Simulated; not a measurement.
# S4As4Nd4, r2SCAN: a self-consistent calculation at fixed positions

Program: an electronic-structure code (development build), plane waves with its own PAW datasets. The cell is a known structure type with other elements put in, then strained and with its atoms displaced. It was generated, and needn't be a real material.

## Input

Lengths are in Å, energies in eV and positions fractional. Keys for the starting density, mixing and convergence are left out.

```yaml
crystal:
  lattice:
    - [3.974998, -0.010097, -0.047913]
    - [-0.010098, 3.962648, 0.01275]
    - [-0.209481, 0.055739, 17.472171]
  atoms:
    - { symbol: S, position: [0.267103, 0.70558, 0.205233] }
    - { symbol: S, position: [0.258756, 0.763057, 0.685081] }
    - { symbol: S, position: [0.73598, 0.181445, 0.821908] }
    - { symbol: S, position: [0.697709, 0.24502, 0.326479] }
    - { symbol: As, position: [0.342845, 0.285725, 0.986966] }
    - { symbol: As, position: [0.216673, 0.268873, 0.500223] }
    - { symbol: As, position: [0.707573, 0.729548, 0.998435] }
    - { symbol: As, position: [0.724292, 0.687499, 0.497918] }
    - { symbol: Nd, position: [0.273634, 0.696611, 0.349348] }
    - { symbol: Nd, position: [0.276001, 0.805685, 0.854638] }
    - { symbol: Nd, position: [0.688169, 0.278277, 0.633343] }
    - { symbol: Nd, position: [0.681765, 0.269992, 0.15736] }
kpoints:
  mp_grid: { grid: [5, 5, 1], shift: [0.0, 0.5, 0.0] }
magnetization:
  spin_polarized: false
scf:
  occupations: { method: fermi_dirac }
  lower_state_search: standard
hamiltonian:
  pseudopotentials: { kind: paw }
  xc: r2scan
basis:
  ecutwfc: 500
```

## Result

- Free energy: -52469.8746 eV per cell, -4372.4895 eV per atom (its zero depends on the PAW datasets)
- Energy extrapolated to zero smearing: -52469.1747 eV per cell
- Valence electrons: 140
- k-points at the start of the run: 13
- Spin: not polarised

Electrons near each atom are the smooth valence density's integral over a sphere (radii in Å: S 1.32, As 1.40, Nd 1.40). The spheres may overlap, only waves up to 11 Å⁻¹ are summed, and the values aren't ionic charges.

| Atom | Electrons |
|---|---|
| S 1 | 5.56 |
| S 2 | 5.38 |
| S 3 | 5.50 |
| S 4 | 5.50 |
| As 5 | 14.17 |
| As 6 | 14.06 |
| As 7 | 14.14 |
| As 8 | 14.07 |
| Nd 9 | 11.64 |
| Nd 10 | 11.62 |
| Nd 11 | 11.49 |
| Nd 12 | 11.51 |

Long-wave Fourier components of the smooth valence density, as its integral over the cell times exp(-iG·r), in electrons:

| h k l | d, Å | Re | Im |
|---|---|---|---|
| 0 0 1 | 17.468 | -2.17 | -0.49 |
| 0 0 2 | 8.734 | 28.2 | 4.89 |
| 0 0 3 | 5.823 | -0.86 | 9.93 |
| 0 0 4 | 4.367 | 15.9 | 3.38 |
| 1 0 0 | 3.974 | -21.0 | 0.13 |
| 0 1 0 | 3.963 | -11.5 | -1.15 |
| 1 0 -1 | 3.895 | -10.4 | -0.35 |
| 0 1 1 | 3.870 | 5.93 | 8.85 |
| 0 1 -1 | 3.859 | 5.76 | -4.92 |
| 1 0 1 | 3.855 | -8.50 | 1.63 |
| 1 0 -2 | 3.651 | -25.2 | 2.09 |
| 0 1 2 | 3.617 | -27.7 | 1.50 |
| 0 1 -2 | 3.600 | 9.26 | -5.61 |
| 1 0 2 | 3.585 | 15.3 | 5.52 |

This state isn't known to be the ground state.
